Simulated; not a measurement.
# O4La4N4, r2SCAN: a self-consistent calculation at fixed positions

Program: an electronic-structure code (development build), plane waves with its own PAW datasets. The cell is a known structure type with other elements put in, then strained and with its atoms displaced. It was generated, and needn't be a real material.

## Input

Lengths are in Å, energies in eV and positions fractional. Keys for the starting density, mixing and convergence are left out.

```yaml
crystal:
  lattice:
    - [-0.012311, 4.39128, 0.00193]
    - [7.343877, -2.216184, 0.002656]
    - [2.270854, -0.009551, -7.242324]
  atoms:
    - { symbol: O, position: [0.15612, 0.279029, 0.778759] }
    - { symbol: O, position: [0.873541, 0.743659, 0.208401] }
    - { symbol: O, position: [0.382432, 0.724716, 0.507404] }
    - { symbol: O, position: [0.624976, 0.277486, 0.498265] }
    - { symbol: La, position: [0.625594, 0.202926, 0.801184] }
    - { symbol: La, position: [0.409368, 0.791984, 0.196688] }
    - { symbol: La, position: [0.328607, 0.620274, 0.803964] }
    - { symbol: La, position: [0.678186, 0.37773, 0.196405] }
    - { symbol: "N", position: [0.75769, 0.500442, 0.856724] }
    - { symbol: "N", position: [0.24824, 0.497034, 0.145047] }
    - { symbol: "N", position: [0.431153, 0.893678, 0.867301] }
    - { symbol: "N", position: [0.580749, 0.115754, 0.123765] }
kpoints:
  mp_grid: { grid: [4, 3, 3], shift: [0.5, 0.0, 0.5] }
magnetization:
  spin_polarized: false
scf:
  occupations: { method: fermi_dirac, width: 0.0816 }
  lower_state_search: "off"
hamiltonian:
  pseudopotentials: { kind: paw }
  xc: r2scan
basis:
  ecutwfc: 500
```

## Result

- Free energy: -28869.7511 eV per cell, -2405.8126 eV per atom (its zero depends on the PAW datasets)
- Energy extrapolated to zero smearing: -28869.6053 eV per cell
- Valence electrons: 88
- k-points at the start of the run: 18
- Spin: not polarised

Electrons near each atom are the smooth valence density's integral over a sphere (radii in Å: O 0.95, La 1.40, N 1.02). The spheres may overlap, only waves up to 11 Å⁻¹ are summed, and the values aren't ionic charges.

| Atom | Electrons |
|---|---|
| O 1 | 5.60 |
| O 2 | 5.61 |
| O 3 | 5.56 |
| O 4 | 5.56 |
| La 5 | 8.60 |
| La 6 | 8.56 |
| La 7 | 8.53 |
| La 8 | 8.54 |
| N 9 | 4.72 |
| N 10 | 4.75 |
| N 11 | 4.72 |
| N 12 | 4.72 |

Long-wave Fourier components of the smooth valence density, as its integral over the cell times exp(-iG·r), in electrons:

| h k l | d, Å | Re | Im |
|---|---|---|---|
| 0 0 1 | 7.243 | 15.0 | 0.50 |
| 0 1 0 | 7.003 | -13.3 | -0.19 |
| 0 1 1 | 6.011 | 8.97 | -0.10 |
| 0 1 -1 | 4.418 | -10.7 | 0.56 |
| 1 -1 0 | 4.196 | -20.5 | 1.38 |
| 1 0 0 | 4.184 | -23.4 | 1.00 |
| 1 -1 -1 | 3.782 | 4.23 | 0.72 |
| 1 0 1 | 3.770 | 6.52 | 0.17 |
| 0 1 2 | 3.699 | 6.17 | 0.08 |
| 0 0 2 | 3.622 | -17.6 | -1.21 |
| 0 2 1 | 3.602 | 18.1 | 0.54 |
| 0 2 0 | 3.501 | -17.8 | 1.29 |
| 1 -1 1 | 3.497 | -7.95 | -0.66 |
| 1 0 -1 | 3.492 | -6.87 | 0.98 |

This state isn't known to be the ground state.
